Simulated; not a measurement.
# Sn3Mg3La3, a composed functional: a self-consistent calculation at fixed positions

Program: an electronic-structure code (development build), plane waves with its own PAW datasets. The cell is a slab in vacuum. It was generated, and needn't be a real material.

## Input

Lengths are in Å, energies in eV and positions fractional. Keys for the starting density, mixing and convergence are left out.

```yaml
crystal:
  lattice:
    - [8.093125, 0.0, 0.0]
    - [-3.941903, -8.416537, 0.0]
    - [0.0, 0.0, 20.61976975]
  atoms:
    - { symbol: Sn, position: [0.658299, 0.31499, 0.41222575] }
    - { symbol: Sn, position: [0.272171, 0.539709, 0.47558988] }
    - { symbol: Sn, position: [0.97401, 0.937734, 0.4387204] }
    - { symbol: Mg, position: [0.844869, 0.93479, 0.58777425] }
    - { symbol: Mg, position: [0.681883, 0.602352, 0.4883016] }
    - { symbol: Mg, position: [0.129781, 0.756472, 0.53910373] }
    - { symbol: La, position: [0.873888, 0.322305, 0.55761681] }
    - { symbol: La, position: [0.311113, 0.208697, 0.52244135] }
    - { symbol: La, position: [0.545656, 0.935506, 0.43992127] }
kpoints:
  mp_grid: { grid: [3, 2, 1], shift: [0.5, 0.5, 0.0] }
magnetization:
  spin_polarized: false
scf:
  occupations: { method: gaussian, width: 0.0469 }
  lower_state_search: "off"
hamiltonian:
  pseudopotentials: { kind: paw }
  xc: { exchange: { rpw86: 0.57, rpbe: 0.43 }, correlation: pbe }
efield:
  axis: 3
  dipole_correction: true
basis:
  ecutwfc: 420
```

## Result

- Free energy: -42816.7154 eV per cell, -4757.4128 eV per atom (its zero depends on the PAW datasets)
- Energy extrapolated to zero smearing: -42816.7083 eV per cell
- Valence electrons: 105
- k-points at the start of the run: 3
- Spin: not polarised

Electrons near each atom are the smooth valence density's integral over a sphere (radii in Å: Sn 1.40, Mg 1.40, La 1.40). The spheres may overlap, only waves up to 11 Å⁻¹ are summed, and the values aren't ionic charges.

| Atom | Electrons |
|---|---|
| Sn 1 | 12.16 |
| Sn 2 | 12.18 |
| Sn 3 | 12.15 |
| Mg 4 | 8.72 |
| Mg 5 | 8.77 |
| Mg 6 | 8.75 |
| La 7 | 8.11 |
| La 8 | 8.14 |
| La 9 | 8.11 |

Long-wave Fourier components of the smooth valence density, as its integral over the cell times exp(-iG·r), in electrons:

| h k l | d, Å | Re | Im |
|---|---|---|---|
| 0 0 1 | 20.620 | -96.7 | -6.41 |
| 0 0 2 | 10.310 | 74.6 | 11.0 |
| 0 1 0 | 8.416 | 2.59 | 1.19 |
| 0 1 1 | 7.792 | -3.33 | -1.05 |
| 0 1 -1 | 7.792 | 1.49 | -3.47 |
| 1 0 0 | 7.329 | 5.95 | 9.99 |
| 1 -1 0 | 7.258 | 5.30 | -3.65 |
| 1 0 1 | 6.906 | -2.84 | 1.37 |
| 1 0 -1 | 6.906 | -7.82 | -15.2 |
| 0 0 3 | 6.873 | -46.1 | -12.7 |
| 1 -1 1 | 6.846 | -9.65 | 4.71 |
| 1 -1 -1 | 6.846 | -1.11 | 1.46 |
| 0 1 2 | 6.520 | -0.23 | 3.25 |
| 0 1 -2 | 6.520 | -6.77 | 6.53 |

This state isn't known to be the ground state.
